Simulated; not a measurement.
# BBi, r2SCAN with spin-orbit coupling: a self-consistent calculation at fixed positions

Program: an electronic-structure code (development build), plane waves with its own PAW datasets. The cell is a known structure type with other elements put in, then strained and with its atoms displaced. It was generated, and needn't be a real material.

## Input

Lengths are in Å, energies in eV and positions fractional. Keys for the starting density, mixing and convergence are left out.

```yaml
crystal:
  lattice:
    - [-0.033598, 2.653221, 2.734709]
    - [2.552637, -0.014209, 2.71532]
    - [2.657498, 2.738693, -0.11907]
  atoms:
    - { symbol: B, position: [0.076131, 0.93736, 0.947415] }
    - { symbol: Bi, position: [0.194254, 0.320958, 0.191123] }
kpoints:
  mp_grid: { grid: [6, 6, 6], shift: [0.5, 0.5, 0.0] }
magnetization:
  noncollinear: true
  spin_orbit: true
scf:
  occupations: { method: methfessel_paxton, width: 0.0133 }
hamiltonian:
  pseudopotentials: { kind: paw_fr }
  xc: r2scan
basis:
  ecutwfc: 500
```

## Result

- Free energy: -12530.6457 eV per cell, -6265.3229 eV per atom (its zero depends on the PAW datasets)
- Energy extrapolated to zero smearing: -12530.6457 eV per cell
- Valence electrons: 18
- k-points at the start of the run: 108
- Spin: spinor wavefunctions, with every site's spin moment under 0.01 μB

Electrons near each atom are the smooth valence density's integral over a sphere (radii in Å: B 1.15, Bi 1.40). The spheres may overlap, only waves up to 11 Å⁻¹ are summed, and the values aren't ionic charges.

| Atom | Electrons |
|---|---|
| B 1 | 2.93 |
| Bi 2 | 13.24 |

Long-wave Fourier components of the smooth valence density, as its integral over the cell times exp(-iG·r), in electrons:

| h k l | d, Å | Re | Im |
|---|---|---|---|
| 0 0 1 | 3.237 | 4.59 | -7.46 |
| 1 0 0 | 3.105 | 4.10 | -8.34 |
| 0 1 0 | 3.072 | -2.05 | -6.77 |
| 1 1 1 | 3.056 | -0.75 | 8.14 |
| 1 1 0 | 2.780 | -6.01 | 0.60 |
| 1 0 1 | 2.701 | -4.15 | -4.77 |
| 0 1 1 | 2.619 | -5.92 | 1.20 |
| 0 1 -1 | 1.972 | 3.29 | -3.00 |
| 1 0 -1 | 1.956 | 4.51 | -0.36 |
| 1 1 2 | 1.905 | 3.47 | 2.55 |
| 2 1 1 | 1.904 | 3.57 | 2.26 |
| 1 2 1 | 1.860 | 3.83 | -0.48 |
| 1 -1 0 | 1.857 | 2.77 | 2.46 |
| 1 1 -1 | 1.709 | -1.22 | -2.78 |

This state isn't known to be the ground state.
